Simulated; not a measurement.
# Os2Al4C5, r2SCAN: a self-consistent calculation at fixed positions

Program: an electronic-structure code (development build), plane waves with its own PAW datasets. The cell is disordered. It was generated, and needn't be a real material.

## Input

Lengths are in Å, energies in eV and positions fractional. Keys for the starting density, mixing and convergence are left out.

```yaml
crystal:
  lattice:
    - [5.139269, -0.717689, -0.136548]
    - [0.072251, 5.297047, -0.256467]
    - [0.828548, -0.047606, 4.569545]
  atoms:
    - { symbol: Os, position: [0.705411, 0.244772, 0.736181] }
    - { symbol: Al, position: [0.301959, 0.716878, 0.899098] }
    - { symbol: Al, position: [0.94631, 0.760785, 0.584796] }
    - { symbol: C, position: [0.075296, 0.091773, 0.835748] }
    - { symbol: C, position: [0.535116, 0.556919, 0.52748] }
    - { symbol: Al, position: [0.511238, 0.210008, 0.266243] }
    - { symbol: Os, position: [0.731144, 0.770605, 0.12091] }
    - { symbol: C, position: [0.384324, 0.852854, 0.466496] }
    - { symbol: C, position: [0.226672, 0.524723, 0.365916] }
    - { symbol: Al, position: [0.042935, 0.141107, 0.299667] }
    - { symbol: C, position: [0.980854, 0.439611, 0.038818] }
kpoints:
  mp_grid: { grid: [4, 4, 4], shift: [0.5, 0.5, 0.0] }
magnetization:
  spin_polarized: false
scf:
  occupations: { method: fermi_dirac }
  lower_state_search: "off"
hamiltonian:
  pseudopotentials: { kind: paw }
  xc: r2scan
basis:
  ecutwfc: 500
```

## Result

- Free energy: -26199.5239 eV per cell, -2381.7749 eV per atom (its zero depends on the PAW datasets)
- Energy extrapolated to zero smearing: -26199.4317 eV per cell
- Valence electrons: 64
- k-points at the start of the run: 32
- Spin: not polarised

Electrons near each atom are the smooth valence density's integral over a sphere (radii in Å: Os 1.40, Al 1.40, C 1.06). The spheres may overlap, only waves up to 11 Å⁻¹ are summed, and the values aren't ionic charges.

| Atom | Electrons |
|---|---|
| Os 1 | 14.92 |
| Al 2 | 2.45 |
| Al 3 | 2.69 |
| C 4 | 3.54 |
| C 5 | 3.78 |
| Al 6 | 2.65 |
| Os 7 | 15.02 |
| C 8 | 3.69 |
| C 9 | 3.67 |
| Al 10 | 2.81 |
| C 11 | 3.63 |

Long-wave Fourier components of the smooth valence density, as its integral over the cell times exp(-iG·r), in electrons:

| h k l | d, Å | Re | Im |
|---|---|---|---|
| 0 1 0 | 5.260 | -1.20 | 1.44 |
| 1 0 0 | 5.096 | -3.04 | 18.2 |
| 0 0 1 | 4.587 | 3.62 | 2.07 |
| 1 -1 0 | 3.893 | -0.65 | 3.86 |
| 1 0 1 | 3.689 | 2.30 | 7.88 |
| 0 1 -1 | 3.523 | -14.9 | 1.42 |
| 1 1 0 | 3.464 | 1.52 | -0.84 |
| 0 1 1 | 3.395 | 18.3 | 5.90 |
| 1 -1 1 | 3.197 | 11.9 | -11.1 |
| 1 0 -1 | 3.185 | 9.49 | 8.67 |
| 1 1 1 | 2.870 | -9.89 | 15.4 |
| 1 -1 -1 | 2.783 | 0.82 | 11.1 |
| 1 1 -1 | 2.669 | -9.46 | -15.1 |
| 0 2 0 | 2.630 | -10.9 | 0.76 |

This state isn't known to be the ground state.
